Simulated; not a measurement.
# KIn3Ga2Se8, PBE: a self-consistent calculation at fixed positions

Program: an electronic-structure code (development build), plane waves with its own PAW datasets. The cell is a known structure type with other elements put in, then strained and with its atoms displaced. It was generated, and needn't be a real material.

## Input

Lengths are in Å, energies in eV and positions fractional. Keys for the starting density, mixing and convergence are left out.

```yaml
crystal:
  lattice:
    - [3.911213, 6.908315, 0.172944]
    - [-4.062578, 6.995705, 0.191272]
    - [-0.01476, 0.169339, 6.570017]
  atoms:
    - { symbol: K, position: [0.001411, 0.99487, 0.503301] }
    - { symbol: In, position: [0.494244, 0.50842, 0.9869] }
    - { symbol: In, position: [0.989573, 0.514061, 0.995495] }
    - { symbol: In, position: [0.515736, 0.011228, 0.000986] }
    - { symbol: Ga, position: [0.675477, 0.661898, 0.58652] }
    - { symbol: Ga, position: [0.31263, 0.356551, 0.392846] }
    - { symbol: Se, position: [0.658828, 0.675224, 0.245101] }
    - { symbol: Se, position: [0.34139, 0.318205, 0.767247] }
    - { symbol: Se, position: [0.832601, 0.34943, 0.750519] }
    - { symbol: Se, position: [0.825017, 0.818297, 0.755024] }
    - { symbol: Se, position: [0.34777, 0.834537, 0.747521] }
    - { symbol: Se, position: [0.166261, 0.660844, 0.238526] }
    - { symbol: Se, position: [0.637901, 0.170298, 0.225564] }
    - { symbol: Se, position: [0.182601, 0.166026, 0.257614] }
kpoints:
  mp_grid: { grid: [3, 3, 3], shift: [0.0, 0.0, 0.0] }
magnetization:
  spin_polarized: false
scf:
  occupations: { method: fermi_dirac }
  lower_state_search: "off"
hamiltonian:
  pseudopotentials: { kind: paw }
  xc: pbe
basis:
  ecutwfc: 420
```

## Result

- Free energy: -69657.7586 eV per cell, -4975.5542 eV per atom (its zero depends on the PAW datasets)
- Energy extrapolated to zero smearing: -69657.7578 eV per cell
- Valence electrons: 202
- k-points at the start of the run: 14
- Spin: not polarised

Electrons near each atom are the smooth valence density's integral over a sphere (radii in Å: K 1.40, In 1.40, Ga 1.40, Se 1.40). The spheres may overlap, only waves up to 11 Å⁻¹ are summed, and the values aren't ionic charges.

| Atom | Electrons |
|---|---|
| K 1 | 7.97 |
| In 2 | 11.30 |
| In 3 | 11.35 |
| In 4 | 11.48 |
| Ga 5 | 12.28 |
| Ga 6 | 12.15 |
| Se 7 | 15.14 |
| Se 8 | 15.08 |
| Se 9 | 15.03 |
| Se 10 | 15.12 |
| Se 11 | 15.02 |
| Se 12 | 15.07 |
| Se 13 | 15.11 |
| Se 14 | 15.01 |

Long-wave Fourier components of the smooth valence density, as its integral over the cell times exp(-iG·r), in electrons:

| h k l | d, Å | Re | Im |
|---|---|---|---|
| 0 1 0 | 6.980 | -18.3 | 2.53 |
| 1 1 0 | 6.944 | -24.2 | 1.54 |
| 1 0 0 | 6.850 | -20.0 | -0.08 |
| 0 0 1 | 6.563 | 11.7 | 0.22 |
| 1 1 1 | 4.898 | 7.65 | 7.18 |
| 0 1 1 | 4.853 | -18.4 | -2.78 |
| 1 0 1 | 4.793 | -26.5 | 3.04 |
| 0 1 -1 | 4.713 | 3.67 | -1.25 |
| 1 0 -1 | 4.687 | 4.02 | 0.82 |
| 1 1 -1 | 4.651 | -22.6 | 6.44 |
| 1 2 0 | 4.042 | 18.0 | 1.64 |
| 1 -1 0 | 3.986 | 17.2 | -3.47 |
| 2 1 0 | 3.966 | 18.4 | -4.58 |
| 1 2 1 | 3.516 | -27.1 | 1.93 |

This state isn't known to be the ground state.
